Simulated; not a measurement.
# YbOs2Si2SrHGeGa, PBEsol: a self-consistent calculation at fixed positions

Program: an electronic-structure code (development build), plane waves with its own PAW datasets. The cell is a stack of two films. It was generated, and needn't be a real material.

## Input

Lengths are in Å, energies in eV and positions fractional. Keys for the starting density, mixing and convergence are left out.

```yaml
crystal:
  lattice:
    - [5.437921, 0.016925, 0.042408]
    - [0.760884, -4.211511, 0.029769]
    - [0.064327, -0.047349, 8.220641]
  atoms:
    - { symbol: Yb, position: [0.245091, 0.160159, 0.412934] }
    - { symbol: Os, position: [0.66434, 0.448317, 0.290165] }
    - { symbol: Os, position: [0.525492, 0.013036, 0.064683] }
    - { symbol: Si, position: [0.317661, 0.628203, 0.123302] }
    - { symbol: Si, position: [0.901216, 0.842425, 0.236039] }
    - { symbol: Sr, position: [0.157103, 0.627677, 0.708815] }
    - { symbol: H, position: [0.076255, 0.113321, 0.562594] }
    - { symbol: Ge, position: [0.592017, 0.11226, 0.852359] }
    - { symbol: Ga, position: [0.729121, 0.120012, 0.549793] }
kpoints:
  mp_grid: { grid: [4, 4, 3], shift: [0.5, 0.5, 0.0] }
magnetization:
  spin_polarized: false
scf:
  occupations: { method: fermi_dirac }
  lower_state_search: "off"
hamiltonian:
  pseudopotentials: { kind: paw }
  xc: pbesol
basis:
  ecutwfc: 420
```

## Result

- Free energy: -48919.9392 eV per cell, -5435.5488 eV per atom (its zero depends on the PAW datasets)
- Energy extrapolated to zero smearing: -48919.8398 eV per cell
- Valence electrons: 102
- k-points at the start of the run: 24
- Spin: not polarised

Electrons near each atom are the smooth valence density's integral over a sphere (radii in Å: Yb 1.40, Os 1.40, Si 1.40, Sr 1.40, H 0.66, Ge 1.40, Ga 1.40). The spheres may overlap, only waves up to 11 Å⁻¹ are summed, and the values aren't ionic charges.

| Atom | Electrons |
|---|---|
| Yb 1 | 22.39 |
| Os 2 | 14.92 |
| Os 3 | 15.77 |
| Si 4 | 3.83 |
| Si 5 | 3.56 |
| Sr 6 | 8.06 |
| H 7 | 0.82 |
| Ge 8 | 14.46 |
| Ga 9 | 12.14 |

Long-wave Fourier components of the smooth valence density, as its integral over the cell times exp(-iG·r), in electrons:

| h k l | d, Å | Re | Im |
|---|---|---|---|
| 0 0 1 | 8.220 | -13.4 | -14.6 |
| 1 0 0 | 5.354 | -25.1 | 3.25 |
| 1 0 1 | 4.514 | -19.0 | 15.0 |
| 1 0 -1 | 4.459 | -14.4 | 5.08 |
| 0 1 0 | 4.214 | 23.3 | -28.4 |
| 0 0 2 | 4.110 | 5.44 | 12.8 |
| 0 1 1 | 3.767 | -3.59 | 22.1 |
| 0 1 -1 | 3.732 | 7.53 | 10.3 |
| 1 1 0 | 3.634 | -11.5 | 10.5 |
| 1 1 1 | 3.347 | -29.0 | 14.1 |
| 1 1 -1 | 3.300 | 18.2 | 6.69 |
| 1 0 2 | 3.281 | 5.40 | -9.37 |
| 1 0 -2 | 3.239 | -12.8 | -1.50 |
| 1 -1 0 | 3.062 | -12.9 | -10.6 |

This state isn't known to be the ground state.
